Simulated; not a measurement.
# Te6Rb2Hf2Ag2, revPBE: a self-consistent calculation at fixed positions

Program: an electronic-structure code (development build), plane waves with its own PAW datasets. The cell is strained, with displaced atoms. It was generated, and needn't be a real material.

## Input

Lengths are in Å, energies in eV and positions fractional. Keys for the starting density, mixing and convergence are left out.

```yaml
crystal:
  lattice:
    - [8.670705, 0.101298, -0.073958]
    - [0.047475, 4.213485, 0.012288]
    - [-3.919189, -0.015338, 10.165036]
  atoms:
    - { symbol: Te, position: [0.10308, 0.728551, 0.858499] }
    - { symbol: Te, position: [0.903808, 0.247148, 0.128767] }
    - { symbol: Rb, position: [0.745055, 0.273572, 0.704779] }
    - { symbol: Rb, position: [0.246105, 0.754392, 0.296238] }
    - { symbol: Te, position: [0.459257, 0.27414, 0.12496] }
    - { symbol: Te, position: [0.546176, 0.74748, 0.864131] }
    - { symbol: Hf, position: [0.695163, 0.759533, 0.16992] }
    - { symbol: Hf, position: [0.319853, 0.263792, 0.845685] }
    - { symbol: Te, position: [0.748619, 0.785515, 0.430631] }
    - { symbol: Te, position: [0.269606, 0.281568, 0.57039] }
    - { symbol: Ag, position: [0.066961, 0.756502, 0.603637] }
    - { symbol: Ag, position: [0.9343, 0.268228, 0.409413] }
kpoints:
  mp_grid: { grid: [3, 4, 2], shift: [0.0, 0.0, 0.5] }
magnetization:
  spin_polarized: false
scf:
  occupations: { method: methfessel_paxton, width: 0.0822 }
  lower_state_search: "off"
hamiltonian:
  pseudopotentials: { kind: paw }
  xc: revpbe
basis:
  ecutwfc: 420
```

## Result

- Free energy: -95123.0140 eV per cell, -7926.9178 eV per atom (its zero depends on the PAW datasets)
- Energy extrapolated to zero smearing: -95123.0141 eV per cell
- Valence electrons: 204
- k-points at the start of the run: 12
- Spin: not polarised

Electrons near each atom are the smooth valence density's integral over a sphere (radii in Å: Te 1.40, Rb 1.40, Hf 1.40, Ag 1.40). The spheres may overlap, only waves up to 11 Å⁻¹ are summed, and the values aren't ionic charges.

| Atom | Electrons |
|---|---|
| Te 1 | 14.28 |
| Te 2 | 14.19 |
| Rb 3 | 7.48 |
| Rb 4 | 7.48 |
| Te 5 | 14.31 |
| Te 6 | 14.28 |
| Hf 7 | 23.87 |
| Hf 8 | 23.91 |
| Te 9 | 14.31 |
| Te 10 | 14.23 |
| Ag 11 | 18.17 |
| Ag 12 | 18.15 |

Long-wave Fourier components of the smooth valence density, as its integral over the cell times exp(-iG·r), in electrons:

| h k l | d, Å | Re | Im |
|---|---|---|---|
| 0 0 1 | 10.131 | 4.80 | 1.58 |
| 1 0 0 | 8.062 | 7.66 | 0.80 |
| 1 0 -1 | 7.875 | -89.0 | 0.25 |
| 1 0 1 | 5.413 | 12.2 | -2.74 |
| 1 0 -2 | 5.245 | -3.48 | 0.14 |
| 0 0 2 | 5.066 | -7.97 | 0.61 |
| 2 0 -1 | 4.332 | -1.39 | -3.14 |
| 0 1 0 | 4.213 | -5.49 | 0.15 |
| 2 0 0 | 4.031 | -15.4 | 3.58 |
| 2 0 -2 | 3.938 | 22.0 | 8.72 |
| 0 1 1 | 3.898 | 1.46 | -6.71 |
| 0 1 -1 | 3.881 | -4.90 | 2.16 |
| 1 1 0 | 3.770 | -28.3 | 9.78 |
| 1 1 -1 | 3.743 | 20.5 | -2.45 |

This state isn't known to be the ground state.
